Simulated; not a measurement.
# Tb2Ru2As2O2, PBE: a self-consistent calculation at fixed positions

Program: an electronic-structure code (development build), plane waves with its own PAW datasets. The cell matches entry 4329930 of the Crystallography Open Database, at 0.978 times its volume per atom.

## Input

Lengths are in Å, energies in eV and positions fractional. Keys for the starting density, mixing and convergence are left out.

```yaml
crystal:
  lattice:
    - [3.995184, 0.0, 0.0]
    - [0.0, 3.995184, 0.0]
    - [0.0, 0.0, 8.010436]
  atoms:
    - { symbol: Tb, position: [0.25, 0.25, 0.13338] }
    - { symbol: Tb, position: [0.75, 0.75, 0.86662] }
    - { symbol: Ru, position: [0.75, 0.25, 0.5] }
    - { symbol: Ru, position: [0.25, 0.75, 0.5] }
    - { symbol: As, position: [0.25, 0.25, 0.6664] }
    - { symbol: As, position: [0.75, 0.75, 0.3336] }
    - { symbol: O, position: [0.75, 0.25, 0.0] }
    - { symbol: O, position: [0.25, 0.75, 0.0] }
kpoints:
  mp_grid: { grid: [5, 5, 3], shift: [0.5, 0.5, 0.5] }
magnetization:
  spin_polarized: false
scf:
  occupations: { method: fermi_dirac }
  lower_state_search: "off"
hamiltonian:
  pseudopotentials: { kind: paw }
  xc: pbe
basis:
  ecutwfc: 420
```

## Result

- Free energy: -42490.7470 eV per cell, -5311.3434 eV per atom (its zero depends on the PAW datasets)
- Energy extrapolated to zero smearing: -42489.9687 eV per cell
- Valence electrons: 112
- k-points at the start of the run: 12
- Spin: not polarised

Electrons near each atom are the smooth valence density's integral over a sphere (radii in Å: Tb 1.40, Ru 1.40, As 1.40, O 0.95). The spheres may overlap, only waves up to 11 Å⁻¹ are summed, and the values aren't ionic charges.

| Atom | Electrons |
|---|---|
| Tb 1 | 16.99 |
| Tb 2 | 16.99 |
| Ru 3 | 15.48 |
| Ru 4 | 15.48 |
| As 5 | 14.58 |
| As 6 | 14.58 |
| O 7 | 5.70 |
| O 8 | 5.70 |

Long-wave Fourier components of the smooth valence density, as the integral over the cell of the density times exp(-iG·r), in electrons:

| h k l | d, Å | Re | Im |
|---|---|---|---|
| 0 0 1 | 8.010 | -8.81 | 0.00 |
| 0 0 2 | 4.005 | 19.6 | 0.00 |
| 0 1 1 | 3.575 | -0.23 | 0.00 |
| 0 1 -1 | 3.575 | 0.23 | 0.00 |
| 1 0 1 | 3.575 | -0.23 | 0.00 |
| 1 0 -1 | 3.575 | 0.23 | 0.00 |
| 0 1 2 | 2.829 | -38.8 | 0.00 |
| 0 1 -2 | 2.829 | 38.8 | 0.00 |
| 1 0 2 | 2.829 | -38.8 | 0.00 |
| 1 0 -2 | 2.829 | 38.8 | 0.00 |
| 1 1 0 | 2.825 | -14.5 | 0.00 |
| 1 -1 0 | 2.825 | 14.5 | 0.00 |
| 0 0 3 | 2.670 | -7.44 | 0.00 |
| 1 1 1 | 2.664 | -13.7 | 0.00 |

This state isn't known to be the ground state. Spin polarisation was switched off, and a magnetic state may lie much lower.
